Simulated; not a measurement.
# NaNbS2, BLYP: a self-consistent calculation at fixed positions

Program: an electronic-structure code (development build), plane waves with its own PAW datasets. The cell is a crystal's, with a point defect. It was generated, and needn't be a real material.

## Input

Lengths are in Å, energies in eV and positions fractional. Keys for the starting density, mixing and convergence are left out.

```yaml
crystal:
  lattice:
    - [-2.854714, 5.673854, 2.714881]
    - [3.066439, -0.008526, 2.943659]
    - [2.997823, 2.878436, 0.060091]
  atoms:
    - { symbol: Na, position: [0.007378, 0.012662, 0.983305] }
    - { symbol: Nb, position: [0.502147, 0.508422, 0.000822] }
    - { symbol: S, position: [0.251905, 0.750605, 0.49579] }
    - { symbol: S, position: [0.744947, 0.243483, 0.50421] }
kpoints:
  mp_grid: { grid: [3, 5, 5], shift: [0.5, 0.5, 0.0] }
magnetization:
  spin_polarized: false
scf:
  occupations: { method: cold, width: 0.0146 }
  lower_state_search: "off"
hamiltonian:
  pseudopotentials: { kind: paw }
  xc: blyp
basis:
  ecutwfc: 420
```

## Result

- Free energy: -7870.4751 eV per cell, -1967.6188 eV per atom (its zero depends on the PAW datasets)
- Energy extrapolated to zero smearing: -7870.4750 eV per cell
- Valence electrons: 34
- k-points at the start of the run: 38
- Spin: not polarised

Electrons near each atom are the smooth valence density's integral over a sphere (radii in Å: Na 1.40, Nb 1.40, S 1.32). The spheres may overlap, only waves up to 11 Å⁻¹ are summed, and the values aren't ionic charges.

| Atom | Electrons |
|---|---|
| Na 1 | 8.24 |
| Nb 2 | 10.79 |
| S 3 | 5.22 |
| S 4 | 5.22 |

Long-wave Fourier components of the smooth valence density, as the integral over the cell of the density times exp(-iG·r), in electrons:

| h k l | d, Å | Re | Im |
|---|---|---|---|
| 1 0 0 | 6.486 | -2.97 | -0.24 |
| 0 1 1 | 3.629 | -0.85 | 0.65 |
| 0 1 0 | 3.525 | -0.63 | -0.14 |
| 1 0 1 | 3.473 | -0.73 | 0.56 |
| 1 -1 0 | 3.417 | 8.09 | 0.60 |
| 1 1 1 | 3.402 | 8.06 | -0.89 |
| 0 0 1 | 3.313 | 8.05 | 0.69 |
| 2 0 0 | 3.243 | 7.98 | -0.96 |
| 1 -1 -1 | 2.975 | 18.4 | -0.22 |
| 2 0 1 | 2.859 | 17.6 | -0.03 |
| 1 1 0 | 2.852 | 17.5 | -1.11 |
| 2 -1 0 | 2.689 | 0.52 | -0.24 |
| 2 1 1 | 2.631 | 0.74 | 0.08 |
| 1 0 -1 | 2.610 | 0.71 | -0.90 |

This state isn't known to be the ground state.
